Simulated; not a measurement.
# Li2S2O6C2, PBE: a self-consistent calculation at fixed positions

Program: an electronic-structure code (development build), plane waves with its own PAW datasets. The cell is a known structure type with other elements put in, then strained and with its atoms displaced. It was generated, and needn't be a real material.

## Input

Lengths are in Å, energies in eV and positions fractional. Keys for the starting density, mixing and convergence are left out.

```yaml
crystal:
  lattice:
    - [3.994228, 3.620161, -0.011573]
    - [4.050326, -3.683033, -0.030597]
    - [0.024591, -0.012433, -4.878372]
  atoms:
    - { symbol: Li, position: [0.192932, 0.799029, 0.002062] }
    - { symbol: Li, position: [0.809119, 0.196899, 0.989119] }
    - { symbol: S, position: [0.296081, 0.290246, 0.727956] }
    - { symbol: S, position: [0.711667, 0.714357, 0.270709] }
    - { symbol: O, position: [0.530258, 0.215796, 0.77872] }
    - { symbol: O, position: [0.786481, 0.461416, 0.224822] }
    - { symbol: O, position: [0.471411, 0.789245, 0.216425] }
    - { symbol: O, position: [0.208085, 0.522833, 0.777851] }
    - { symbol: C, position: [0.267872, 0.270058, 0.42391] }
    - { symbol: C, position: [0.719495, 0.724151, 0.588892] }
    - { symbol: O, position: [0.123711, 0.129482, 0.825328] }
    - { symbol: O, position: [0.865391, 0.866813, 0.175603] }
kpoints:
  mp_grid: { grid: [4, 4, 4], shift: [0.0, 0.5, 0.0] }
magnetization:
  spin_polarized: false
scf:
  occupations: { method: fermi_dirac }
  lower_state_search: "off"
hamiltonian:
  pseudopotentials: { kind: paw }
  xc: pbe
basis:
  ecutwfc: 420
```

## Result

- Free energy: -6103.2401 eV per cell, -508.6033 eV per atom (its zero depends on the PAW datasets)
- Energy extrapolated to zero smearing: -6103.0597 eV per cell
- Valence electrons: 62
- k-points at the start of the run: 32
- Spin: not polarised

Electrons near each atom are the smooth valence density's integral over a sphere (radii in Å: Li 1.40, S 1.32, O 0.95, C 1.06). The spheres may overlap, only waves up to 11 Å⁻¹ are summed, and the values aren't ionic charges.

| Atom | Electrons |
|---|---|
| Li 1 | 3.80 |
| Li 2 | 3.99 |
| S 3 | 11.91 |
| S 4 | 11.71 |
| O 5 | 6.19 |
| O 6 | 5.99 |
| O 7 | 6.14 |
| O 8 | 6.14 |
| C 9 | 3.85 |
| C 10 | 3.74 |
| O 11 | 6.05 |
| O 12 | 6.23 |

Long-wave Fourier components of the smooth valence density, as its integral over the cell times exp(-iG·r), in electrons:

| h k l | d, Å | Re | Im |
|---|---|---|---|
| 0 1 0 | 5.449 | -2.31 | -0.48 |
| 1 0 0 | 5.366 | -2.10 | 0.35 |
| 0 0 1 | 4.878 | 6.79 | 0.33 |
| 1 1 0 | 4.022 | -9.03 | -0.17 |
| 0 1 1 | 3.654 | 21.4 | -0.01 |
| 1 -1 0 | 3.651 | 10.4 | 0.46 |
| 0 1 -1 | 3.615 | -13.2 | 0.54 |
| 1 0 1 | 3.615 | 20.8 | 0.27 |
| 1 0 -1 | 3.604 | -12.9 | 0.05 |
| 1 1 1 | 3.119 | -3.67 | 0.14 |
| 1 1 -1 | 3.088 | 19.2 | 0.00 |
| 1 -1 -1 | 2.930 | -4.68 | -0.10 |
| 1 -1 1 | 2.916 | -4.75 | 0.65 |
| 0 2 0 | 2.724 | -10.9 | 0.92 |

This state isn't known to be the ground state.
